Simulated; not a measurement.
# Mg3Gd3Pt3, r2SCAN: a self-consistent calculation at fixed positions

Program: an electronic-structure code (development build), plane waves with its own PAW datasets. The cell is a slab in vacuum. It was generated, and needn't be a real material.

## Input

Lengths are in Å, energies in eV and positions fractional. Keys for the starting density, mixing and convergence are left out.

```yaml
crystal:
  lattice:
    - [7.403279, 0.0, 0.0]
    - [3.655016, 7.559845, 0.0]
    - [0.0, 0.0, 20.01850339]
  atoms:
    - { symbol: Mg, position: [0.946203, 0.950753, 0.50579632] }
    - { symbol: Mg, position: [0.708761, 0.31316, 0.42586272] }
    - { symbol: Mg, position: [0.143658, 0.172669, 0.49403811] }
    - { symbol: Gd, position: [0.877342, 0.564863, 0.49006957] }
    - { symbol: Gd, position: [0.299467, 0.678328, 0.46969676] }
    - { symbol: Gd, position: [0.451295, 0.288386, 0.57539283] }
    - { symbol: Pt, position: [0.81996, 0.2958, 0.57015422] }
    - { symbol: Pt, position: [0.355651, 0.35385, 0.42460717] }
    - { symbol: Pt, position: [0.585031, 0.90268, 0.54596173] }
kpoints:
  mp_grid: { grid: [3, 3, 1], shift: [0.5, 0.5, 0.0] }
magnetization:
  spin_polarized: false
scf:
  occupations: { method: gaussian, width: 0.0226 }
hamiltonian:
  pseudopotentials: { kind: paw }
  xc: r2scan
efield:
  axis: 3
  dipole_correction: true
  amplitude: -0.171
basis:
  ecutwfc: 500
```

## Result

- Free energy: -71401.3713 eV per cell, -7933.4857 eV per atom (its zero depends on the PAW datasets)
- Energy extrapolated to zero smearing: -71401.3713 eV per cell
- Valence electrons: 138
- k-points at the start of the run: 5
- Spin: not polarised

Electrons near each atom are the smooth valence density's integral over a sphere (radii in Å: Mg 1.40, Gd 1.40, Pt 1.40). The spheres may overlap, only waves up to 11 Å⁻¹ are summed, and the values aren't ionic charges.

| Atom | Electrons |
|---|---|
| Mg 1 | 8.92 |
| Mg 2 | 8.96 |
| Mg 3 | 8.92 |
| Gd 4 | 15.83 |
| Gd 5 | 15.91 |
| Gd 6 | 15.86 |
| Pt 7 | 16.96 |
| Pt 8 | 16.96 |
| Pt 9 | 16.84 |

Long-wave Fourier components of the smooth valence density, as the integral over the cell of the density times exp(-iG·r), in electrons:

| h k l | d, Å | Re | Im |
|---|---|---|---|
| 0 0 1 | 20.018 | -128 | 3.80 |
| 0 0 2 | 10.009 | 103 | -6.51 |
| 0 1 0 | 7.560 | -17.2 | -28.3 |
| 0 1 1 | 7.072 | 18.9 | 31.9 |
| 0 1 -1 | 7.072 | 11.2 | 14.4 |
| 0 0 3 | 6.673 | -67.8 | 7.39 |
| 1 0 0 | 6.665 | -13.6 | 6.26 |
| 1 1 0 | 6.633 | 4.15 | 11.7 |
| 1 0 1 | 6.324 | -0.35 | -7.41 |
| 1 0 -1 | 6.324 | 21.5 | -3.91 |
| 1 1 1 | 6.296 | 1.19 | -13.0 |
| 1 1 -1 | 6.296 | -7.23 | -5.80 |
| 0 1 2 | 6.032 | -16.1 | -25.4 |
| 0 1 -2 | 6.032 | -2.45 | 6.37 |

This state isn't known to be the ground state. Spin polarisation was switched off, and a magnetic state may lie much lower.
